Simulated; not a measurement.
# Ga2Se4Tl, a composed functional: a self-consistent calculation at fixed positions

Program: an electronic-structure code (development build), plane waves with its own PAW datasets. The cell is a known structure type with other elements put in, at an estimated volume. It was generated, and needn't be a real material.

## Input

Lengths are in Å, energies in eV and positions fractional. Keys for the starting density, mixing and convergence are left out.

```yaml
crystal:
  lattice:
    - [0.0, 5.721339, 0.0]
    - [5.721339, 0.0, 0.0]
    - [2.86067, 2.86067, -5.395979]
  atoms:
    - { symbol: Ga, position: [0.75, 0.25, 0.5] }
    - { symbol: Se, position: [0.375, 0.375, 0.75] }
    - { symbol: Se, position: [0.625, 0.125, 0.25] }
    - { symbol: Se, position: [0.875, 0.875, 0.75] }
    - { symbol: Se, position: [0.125, 0.625, 0.25] }
    - { symbol: Ga, position: [0.5, 0.5, 0.0] }
    - { symbol: Tl, position: [0.0, 0.0, 0.0] }
kpoints:
  mp_grid: { grid: [4, 4, 4], shift: [0.0, 0.0, 0.5] }
magnetization:
  spin_polarized: false
scf:
  occupations: { method: fermi_dirac }
  lower_state_search: "off"
hamiltonian:
  pseudopotentials: { kind: paw }
  xc: { exchange: r2scan, correlation: pbe }
basis:
  ecutwfc: 500
```

## Result

- Free energy: -40948.4198 eV per cell, -5849.7743 eV per atom (its zero depends on the PAW datasets)
- Energy extrapolated to zero smearing: -40948.3810 eV per cell
- Valence electrons: 103
- k-points at the start of the run: 12
- Spin: not polarised

Electrons near each atom are the smooth valence density's integral over a sphere (radii in Å: Ga 1.40, Se 1.40, Tl 1.40). The spheres may overlap, only waves up to 11 Å⁻¹ are summed, and the values aren't ionic charges.

| Atom | Electrons |
|---|---|
| Ga 1 | 12.08 |
| Se 2 | 15.22 |
| Se 3 | 15.22 |
| Se 4 | 15.22 |
| Se 5 | 15.22 |
| Ga 6 | 12.11 |
| Tl 7 | 11.67 |

Long-wave Fourier components of the smooth valence density, as its integral over the cell times exp(-iG·r), in electrons:

| h k l | d, Å | Re | Im |
|---|---|---|---|
| 0 0 1 | 5.396 | 10.3 | 0.00 |
| 0 1 0 | 5.055 | -1.04 | -11.0 |
| 0 1 1 | 5.055 | -1.04 | 11.0 |
| 1 0 0 | 5.055 | -1.04 | 11.0 |
| 1 0 1 | 5.055 | -1.04 | -11.0 |
| 1 1 1 | 4.046 | 8.78 | 0.00 |
| 1 -1 0 | 4.046 | 8.78 | 0.00 |
| 1 1 2 | 3.237 | 26.2 | -45.8 |
| 1 1 0 | 3.237 | 26.2 | 45.8 |
| 1 -1 1 | 3.237 | 26.2 | 45.8 |
| 1 -1 -1 | 3.237 | 26.2 | -45.8 |
| 0 1 2 | 3.045 | -2.08 | -8.92 |
| 1 0 2 | 3.045 | -2.08 | 8.92 |
| 0 1 -1 | 3.045 | -2.08 | 8.92 |

This state isn't known to be the ground state.
